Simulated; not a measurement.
# NbF5NCs2Tl, BLYP: a self-consistent calculation at fixed positions

Program: an electronic-structure code (development build), plane waves with its own PAW datasets. The cell is a crystal's, with a point defect. It was generated, and needn't be a real material.

## Input

Lengths are in Å, energies in eV and positions fractional. Keys for the starting density, mixing and convergence are left out.

```yaml
crystal:
  lattice:
    - [-0.100736, 4.633617, 4.439311]
    - [4.527359, -0.12981, 4.468384]
    - [4.485127, 4.620459, -0.087577]
  atoms:
    - { symbol: Nb, position: [0.006703, 0.003908, 0.99748] }
    - { symbol: F, position: [0.790172, 0.21522, 0.220708] }
    - { symbol: F, position: [0.194182, 0.81555, 0.202657] }
    - { symbol: F, position: [0.209585, 0.803399, 0.774345] }
    - { symbol: F, position: [0.781883, 0.214581, 0.782231] }
    - { symbol: F, position: [0.19689, 0.214578, 0.803204] }
    - { symbol: "N", position: [0.766689, 0.794756, 0.234347] }
    - { symbol: Cs, position: [0.253909, 0.244759, 0.238063] }
    - { symbol: Cs, position: [0.744336, 0.750537, 0.738425] }
    - { symbol: Tl, position: [0.515468, 0.490979, 0.510433] }
kpoints:
  mp_grid: { grid: [4, 4, 4], shift: [0.0, 0.5, 0.5] }
magnetization:
  spin_polarized: false
scf:
  occupations: { method: fermi_dirac, width: 0.0915 }
  lower_state_search: "off"
hamiltonian:
  pseudopotentials: { kind: paw }
  xc: blyp
basis:
  ecutwfc: 420
```

## Result

- Free energy: -31862.7088 eV per cell, -3186.2709 eV per atom (its zero depends on the PAW datasets)
- Energy extrapolated to zero smearing: -31862.7086 eV per cell
- Valence electrons: 84
- k-points at the start of the run: 32
- Spin: not polarised

Electrons near each atom are the smooth valence density's integral over a sphere (radii in Å: Nb 1.40, F 0.96, N 1.02, Cs 1.40, Tl 1.40). The spheres may overlap, only waves up to 11 Å⁻¹ are summed, and the values aren't ionic charges.

| Atom | Electrons |
|---|---|
| Nb 1 | 12.47 |
| F 2 | 6.75 |
| F 3 | 6.80 |
| F 4 | 6.76 |
| F 5 | 6.73 |
| F 6 | 6.84 |
| N 7 | 4.70 |
| Cs 8 | 6.70 |
| Cs 9 | 6.70 |
| Tl 10 | 11.25 |

Long-wave Fourier components of the smooth valence density, as its integral over the cell times exp(-iG·r), in electrons:

| h k l | d, Å | Re | Im |
|---|---|---|---|
| 0 1 0 | 5.362 | 10.3 | -3.26 |
| 1 0 0 | 5.320 | 8.78 | -0.55 |
| 0 0 1 | 5.302 | 7.72 | 2.47 |
| 1 1 1 | 5.167 | 7.72 | -1.23 |
| 1 0 1 | 4.689 | 20.8 | -3.83 |
| 0 1 1 | 4.555 | 20.2 | -2.75 |
| 1 1 0 | 4.496 | 23.7 | -3.65 |
| 1 -1 0 | 3.319 | 12.3 | -2.23 |
| 0 1 -1 | 3.288 | 15.3 | -0.74 |
| 1 0 -1 | 3.222 | 14.3 | -3.23 |
| 1 1 2 | 3.217 | 9.72 | -2.19 |
| 2 1 1 | 3.204 | 14.2 | -4.38 |
| 1 2 1 | 3.178 | 14.0 | -0.19 |
| 1 -1 1 | 2.851 | -2.24 | 1.95 |

This state isn't known to be the ground state.
